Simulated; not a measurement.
# P3Ti2Cu, r2SCAN +U: a self-consistent calculation at fixed positions

Program: an electronic-structure code (development build), plane waves with its own PAW datasets. The cell is a known structure type with other elements put in, at an estimated volume. It was generated, and needn't be a real material.

## Input

Lengths are in Å, energies in eV and positions fractional. Keys for the starting density, mixing and convergence are left out.

```yaml
crystal:
  lattice:
    - [3.512735, 0.0, 0.0]
    - [0.0, 3.512735, 0.0]
    - [0.0, 0.0, 7.738886]
  atoms:
    - { symbol: P, position: [0.0, 0.5, 0.3835] }
    - { symbol: P, position: [0.5, 0.0, 0.6165] }
    - { symbol: Ti, position: [0.0, 0.5, 0.7315] }
    - { symbol: Ti, position: [0.5, 0.0, 0.2685] }
    - { symbol: P, position: [0.5, 0.5, 0.0] }
    - { symbol: Cu, position: [0.0, 0.0, 0.0] }
kpoints:
  mp_grid: { grid: [5, 5, 3], shift: [0.0, 0.0, 0.0] }
magnetization:
  spin_polarized: false
scf:
  occupations: { method: tetrahedron }
  lower_state_search: "off"
hamiltonian:
  pseudopotentials: { kind: paw }
  xc: r2scan
  hubbard:
    projectors: all-electron-ortho-atomic
    sites:
      - { species: Cu, l: d, u_eff: 6.13 }
      - { species: Ti, l: d, u_eff: 3.91 }
basis:
  ecutwfc: 500
```

## Result

- Free energy: -13913.1454 eV per cell, -2318.8576 eV per atom (its zero depends on the PAW datasets)
- Valence electrons: 58
- k-points at the start of the run: 12
- Spin: not polarised

Electrons near each atom are the smooth valence density's integral over a sphere (radii in Å: P 1.39, Ti 1.40, Cu 1.40). The spheres may overlap, only waves up to 11 Å⁻¹ are summed, and the values aren't ionic charges.

| Atom | Electrons |
|---|---|
| P 1 | 4.54 |
| P 2 | 4.54 |
| Ti 3 | 10.73 |
| Ti 4 | 10.73 |
| P 5 | 4.70 |
| Cu 6 | 18.77 |

Eigenvalues of the Hubbard occupation matrices (for one spin):

- Ti 3 3d: 0.13 0.18 0.29 0.31 0.41
- Ti 4 3d: 0.13 0.18 0.29 0.31 0.41
- Cu 6 3d: 0.96 0.98 0.99 0.99 0.99

Long-wave Fourier components of the smooth valence density, as its integral over the cell times exp(-iG·r), in electrons:

| h k l | d, Å | Re | Im |
|---|---|---|---|
| 0 0 1 | 7.739 | 13.5 | 0.00 |
| 0 0 2 | 3.869 | 2.74 | 0.00 |
| 0 1 0 | 3.513 | 13.1 | 0.00 |
| 1 0 0 | 3.513 | 13.1 | 0.00 |
| 0 1 1 | 3.199 | 13.0 | -12.2 |
| 0 1 -1 | 3.199 | 13.0 | 12.2 |
| 1 0 1 | 3.199 | 13.0 | 12.2 |
| 1 0 -1 | 3.199 | 13.0 | -12.2 |
| 0 1 2 | 2.601 | 12.4 | 0.51 |
| 0 1 -2 | 2.601 | 12.4 | -0.51 |
| 1 0 2 | 2.601 | 12.4 | -0.51 |
| 1 0 -2 | 2.601 | 12.4 | 0.51 |
| 0 0 3 | 2.580 | 20.6 | 0.00 |
| 1 1 0 | 2.484 | 0.10 | 0.00 |

This state isn't known to be the ground state.
